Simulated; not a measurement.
# Lu2O2S, a composed functional: a self-consistent calculation at fixed positions

Program: an electronic-structure code (development build), plane waves with its own PAW datasets. The cell is a known structure type with other elements put in, then strained and with its atoms displaced. It was generated, and needn't be a real material.

## Input

Lengths are in Å, energies in eV and positions fractional. Keys for the starting density, mixing and convergence are left out.

```yaml
crystal:
  lattice:
    - [3.661825, -0.033515, -0.037977]
    - [-1.859937, 3.151848, -0.0164]
    - [-0.065698, -0.070692, 6.331114]
  atoms:
    - { symbol: Lu, position: [0.33204, 0.67028, 0.283084] }
    - { symbol: Lu, position: [0.659548, 0.329416, 0.717662] }
    - { symbol: O, position: [0.330009, 0.67137, 0.642289] }
    - { symbol: O, position: [0.669718, 0.321379, 0.35636] }
    - { symbol: S, position: [0.997254, 0.995096, 0.999131] }
kpoints:
  mp_grid: { grid: [4, 4, 2], shift: [0, 0, 0] }
magnetization:
  spin_polarized: false
scf:
  occupations: { method: fermi_dirac }
hamiltonian:
  pseudopotentials: { kind: paw }
  xc:
    exchange: pbe
    correlation: pbe
    exx: { coeff: 0.338, omega: 0.161 }
basis:
  ecutwfc: 420
```

## Result

The hybrid ran on the mesh above. Its free energy and density were then corrected to a 6×6×3 mesh, by adding the change that a PBE run showed between the two meshes.

- Free energy: -31512.7646 eV per cell, -6302.5529 eV per atom (its zero depends on the PAW datasets)
- Valence electrons: 68
- k-points at the start of the run: 20
- Spin: not polarised

Electrons near each atom are the smooth valence density's integral over a sphere (radii in Å: Lu 1.40, O 0.95, S 1.32). The spheres may overlap, only waves up to 11 Å⁻¹ are summed, and the values aren't ionic charges.

| Atom | Electrons |
|---|---|
| Lu 1 | 23.14 |
| Lu 2 | 23.13 |
| O 3 | 5.86 |
| O 4 | 5.86 |
| S 5 | 5.58 |

Long-wave Fourier components of the smooth valence density, as the integral over the cell of the density times exp(-iG·r), in electrons:

| h k l | d, Å | Re | Im |
|---|---|---|---|
| 0 0 1 | 6.329 | -11.1 | 0.02 |
| 1 -1 0 | 3.187 | -20.4 | -0.38 |
| 0 0 2 | 3.164 | -31.7 | 0.17 |
| 1 0 0 | 3.136 | -19.9 | -0.43 |
| 0 1 0 | 3.134 | -18.4 | -0.03 |
| 1 -1 -1 | 2.854 | -13.4 | -0.98 |
| 1 0 -1 | 2.843 | 30.6 | 0.94 |
| 1 -1 1 | 2.839 | 31.5 | 0.76 |
| 0 1 -1 | 2.834 | -14.1 | 0.14 |
| 0 1 1 | 2.784 | 30.3 | -0.05 |
| 1 0 1 | 2.777 | -13.1 | -0.48 |
| 1 0 -2 | 2.261 | 11.9 | 0.07 |
| 1 -1 -2 | 2.253 | 19.2 | 0.80 |
| 0 1 -2 | 2.252 | 18.1 | 0.07 |

This state isn't known to be the ground state.
